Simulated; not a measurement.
# Br2Pt4, r2SCAN: a self-consistent calculation at fixed positions

Program: an electronic-structure code (development build), plane waves with its own PAW datasets. The cell is a known structure type with other elements put in, then strained and with its atoms displaced. It was generated, and needn't be a real material.

## Input

Lengths are in Å, energies in eV and positions fractional. Keys for the starting density, mixing and convergence are left out.

```yaml
crystal:
  lattice:
    - [-0.049715, 3.857851, 3.843233]
    - [3.729892, 0.170527, 3.622992]
    - [3.865351, 3.773069, 0.035068]
  atoms:
    - { symbol: Br, position: [0.980452, 0.005681, 0.969639] }
    - { symbol: Br, position: [0.282458, 0.252049, 0.228467] }
    - { symbol: Pt, position: [0.632872, 0.62904, 0.635549] }
    - { symbol: Pt, position: [0.172876, 0.639994, 0.598489] }
    - { symbol: Pt, position: [0.608866, 0.608742, 0.11069] }
    - { symbol: Pt, position: [0.631635, 0.122226, 0.632332] }
kpoints:
  mp_grid: { grid: [4, 4, 4], shift: [0.0, 0.0, 0.5] }
magnetization:
  spin_polarized: false
scf:
  occupations: { method: fermi_dirac }
  lower_state_search: "off"
hamiltonian:
  pseudopotentials: { kind: paw }
  xc: r2scan
basis:
  ecutwfc: 500
```

## Result

- Free energy: -55727.7011 eV per cell, -9287.9502 eV per atom (its zero depends on the PAW datasets)
- Energy extrapolated to zero smearing: -55727.5914 eV per cell
- Valence electrons: 86
- k-points at the start of the run: 32
- Spin: not polarised

Electrons near each atom are the smooth valence density's integral over a sphere (radii in Å: Br 1.40, Pt 1.40). The spheres may overlap, only waves up to 11 Å⁻¹ are summed, and the values aren't ionic charges.

| Atom | Electrons |
|---|---|
| Br 1 | 6.03 |
| Br 2 | 6.04 |
| Pt 3 | 17.12 |
| Pt 4 | 17.02 |
| Pt 5 | 17.16 |
| Pt 6 | 17.20 |

Long-wave Fourier components of the smooth valence density, as its integral over the cell times exp(-iG·r), in electrons:

| h k l | d, Å | Re | Im |
|---|---|---|---|
| 1 0 0 | 4.473 | -19.8 | 13.3 |
| 1 1 1 | 4.395 | -13.1 | -14.8 |
| 0 0 1 | 4.334 | -14.2 | 16.3 |
| 0 1 0 | 4.132 | -14.5 | 15.0 |
| 0 1 1 | 3.818 | -2.37 | 0.00 |
| 1 0 1 | 3.723 | -3.49 | 1.18 |
| 1 1 0 | 3.706 | 6.92 | 0.47 |
| 1 0 -1 | 2.729 | 5.40 | 3.71 |
| 2 1 1 | 2.722 | 5.03 | 9.85 |
| 1 1 2 | 2.700 | 5.04 | -2.19 |
| 1 -1 0 | 2.632 | 4.32 | 2.29 |
| 1 2 1 | 2.595 | 3.00 | 2.99 |
| 0 1 -1 | 2.540 | 3.56 | -3.36 |
| 0 1 2 | 2.324 | 9.57 | 15.4 |

This state isn't known to be the ground state.
